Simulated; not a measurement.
# Fe2Rh2, r2SCAN with spin-orbit coupling: a self-consistent calculation at fixed positions

Program: an electronic-structure code (development build), plane waves with its own PAW datasets. The cell is a crystal's, with a point defect. It was generated, and needn't be a real material.

## Input

Lengths are in Å, energies in eV and positions fractional. Keys for the starting density, mixing and convergence are left out.

```yaml
crystal:
  lattice:
    - [5.254706, 0.03828, 0.008111]
    - [0.01914, 2.655944, 0.019241]
    - [0.005539, 0.026281, 3.651538]
  atoms:
    - { symbol: Fe, position: [0.953002, 0.00575, 0.962346], spin: 4, spin_axis: [0.00152, 0.0072, 0.99997] }
    - { symbol: Rh, position: [0.536013, 0.892916, 0.969258], spin: 1, spin_axis: [0.00152, 0.0072, 0.99997] }
    - { symbol: Rh, position: [0.253763, 0.421417, 0.548783], spin: 1, spin_axis: [0.00152, 0.0072, 0.99997] }
    - { symbol: Fe, position: [0.7623, 0.436076, 0.521381], spin: 4, spin_axis: [0.00152, 0.0072, 0.99997] }
kpoints:
  mp_grid: { grid: [4, 7, 5], shift: [0.5, 0.0, 0.0] }
magnetization:
  noncollinear: true
  spin_orbit: true
scf:
  occupations: { method: fermi_dirac }
hamiltonian:
  pseudopotentials: { kind: paw_fr }
  xc: r2scan
basis:
  ecutwfc: 500
```

## Result

- Free energy: -21784.9292 eV per cell, -5446.2323 eV per atom (its zero depends on the PAW datasets)
- Energy extrapolated to zero smearing: -21784.8620 eV per cell
- Valence electrons: 66
- k-points at the start of the run: 140
- Spin: spinor wavefunctions
- Total spin moment of the cell: about (0.0, 0.1, 6.7) μB

Electrons near each atom are the smooth valence density's integral over a sphere (radii in Å: Fe 1.40, Rh 1.40). The spheres may overlap, only waves up to 11 Å⁻¹ are summed, and the values aren't ionic charges. The spin moments are the program's own, under a smooth weight round each atom that overlaps its neighbours', so an atom can show some of a neighbour's spin and they needn't add up to the total.

| Atom | Electrons | Spin moment (x, y, z), μB |
|---|---|---|
| Fe 1 | 16.18 | 0.00, 0.02, 2.82 |
| Rh 2 | 16.77 | 0.00, 0.00, 0.60 |
| Rh 3 | 16.50 | 0.00, 0.00, 0.42 |
| Fe 4 | 16.19 | 0.01, 0.02, 2.79 |

Long-wave Fourier components of the smooth valence density, as the integral over the cell of the density times exp(-iG·r), in electrons:

| h k l | d, Å | Re | Im |
|---|---|---|---|
| 1 0 0 | 5.254 | 0.20 | 7.02 |
| 0 0 1 | 3.651 | 0.08 | 10.8 |
| 1 0 1 | 3.002 | 0.16 | 5.17 |
| 1 0 -1 | 2.994 | -0.71 | 3.91 |
| 0 1 0 | 2.655 | -0.11 | -3.12 |
| 2 0 0 | 2.627 | -2.64 | 3.79 |
| 1 1 0 | 2.384 | 1.02 | -2.81 |
| 1 -1 0 | 2.356 | 3.63 | 8.47 |
| 0 1 1 | 2.163 | 29.7 | 11.2 |
| 2 0 1 | 2.135 | 28.5 | -0.44 |
| 0 1 -1 | 2.133 | 27.7 | 10.8 |
| 2 0 -1 | 2.130 | 30.0 | 0.40 |
| 1 1 1 | 2.009 | 1.52 | 1.71 |
| 1 -1 -1 | 1.990 | 6.74 | 8.07 |

This state isn't known to be the ground state.
